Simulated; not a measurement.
# HfCe3TeNi3O6, PBE: a self-consistent calculation at fixed positions

Program: an electronic-structure code (development build), plane waves with its own PAW datasets. The cell is a stack of two films. It was generated, and needn't be a real material.

## Input

Lengths are in Å, energies in eV and positions fractional. Keys for the starting density, mixing and convergence are left out.

```yaml
crystal:
  lattice:
    - [4.869989, -0.17858, 0.002785]
    - [0.184815, -4.860996, -0.020746]
    - [0.005089, 0.036633, 9.264366]
  atoms:
    - { symbol: Hf, position: [0.589419, 0.870844, 0.121479] }
    - { symbol: Ce, position: [0.089154, 0.363052, 0.126738] }
    - { symbol: Ce, position: [0.101065, 0.863541, 0.363061] }
    - { symbol: Ce, position: [0.582468, 0.362372, 0.362855] }
    - { symbol: Te, position: [0.868909, 0.57601, 0.658678] }
    - { symbol: Ni, position: [0.371135, 0.073591, 0.653947] }
    - { symbol: Ni, position: [0.878353, 0.993643, 0.847496] }
    - { symbol: O, position: [0.082757, 0.298713, 0.745825] }
    - { symbol: O, position: [0.542263, 0.424501, 0.616499] }
    - { symbol: O, position: [0.53143, 0.163502, 0.889692] }
    - { symbol: Ni, position: [0.383607, 0.50963, 0.842391] }
    - { symbol: O, position: [0.16892, 0.797301, 0.755405] }
    - { symbol: O, position: [0.749081, 0.651971, 0.892937] }
    - { symbol: O, position: [0.728988, 0.940753, 0.618165] }
kpoints:
  mp_grid: { grid: [4, 4, 2], shift: [0.0, 0.0, 0.5] }
magnetization:
  spin_polarized: false
scf:
  occupations: { method: fermi_dirac }
  lower_state_search: "off"
hamiltonian:
  pseudopotentials: { kind: paw }
  xc: pbe
basis:
  ecutwfc: 420
```

## Result

- Free energy: -63343.3611 eV per cell, -4524.5258 eV per atom (its zero depends on the PAW datasets)
- Energy extrapolated to zero smearing: -63343.0154 eV per cell
- Valence electrons: 168
- k-points at the start of the run: 16
- Spin: not polarised

Electrons near each atom are the smooth valence density's integral over a sphere (radii in Å: Hf 1.40, Ce 1.40, Te 1.40, Ni 1.38, O 0.95). The spheres may overlap, only waves up to 11 Å⁻¹ are summed, and the values aren't ionic charges.

| Atom | Electrons |
|---|---|
| Hf 1 | 23.81 |
| Ce 2 | 9.41 |
| Ce 3 | 9.46 |
| Ce 4 | 9.49 |
| Te 5 | 15.20 |
| Ni 6 | 18.24 |
| Ni 7 | 18.45 |
| O 8 | 5.83 |
| O 9 | 5.82 |
| O 10 | 5.63 |
| Ni 11 | 18.27 |
| O 12 | 5.78 |
| O 13 | 5.63 |
| O 14 | 5.77 |

Long-wave Fourier components of the smooth valence density, as its integral over the cell times exp(-iG·r), in electrons:

| h k l | d, Å | Re | Im |
|---|---|---|---|
| 0 0 1 | 9.264 | 13.4 | 41.3 |
| 1 0 0 | 4.860 | -19.0 | 10.3 |
| 0 1 0 | 4.851 | 12.9 | 9.24 |
| 0 0 2 | 4.632 | -31.4 | -10.6 |
| 0 1 -1 | 4.312 | -1.84 | 13.7 |
| 1 0 1 | 4.306 | -1.09 | 13.4 |
| 1 0 -1 | 4.301 | -11.2 | 2.31 |
| 0 1 1 | 4.283 | 11.9 | 5.27 |
| 1 1 0 | 3.569 | -17.0 | 12.7 |
| 0 1 -2 | 3.364 | -5.30 | 13.4 |
| 1 0 2 | 3.356 | -2.30 | 23.9 |
| 1 0 -2 | 3.350 | -11.6 | -4.25 |
| 0 1 2 | 3.336 | 5.92 | -12.3 |
| 1 1 -1 | 3.336 | 9.09 | 0.70 |

This state isn't known to be the ground state.
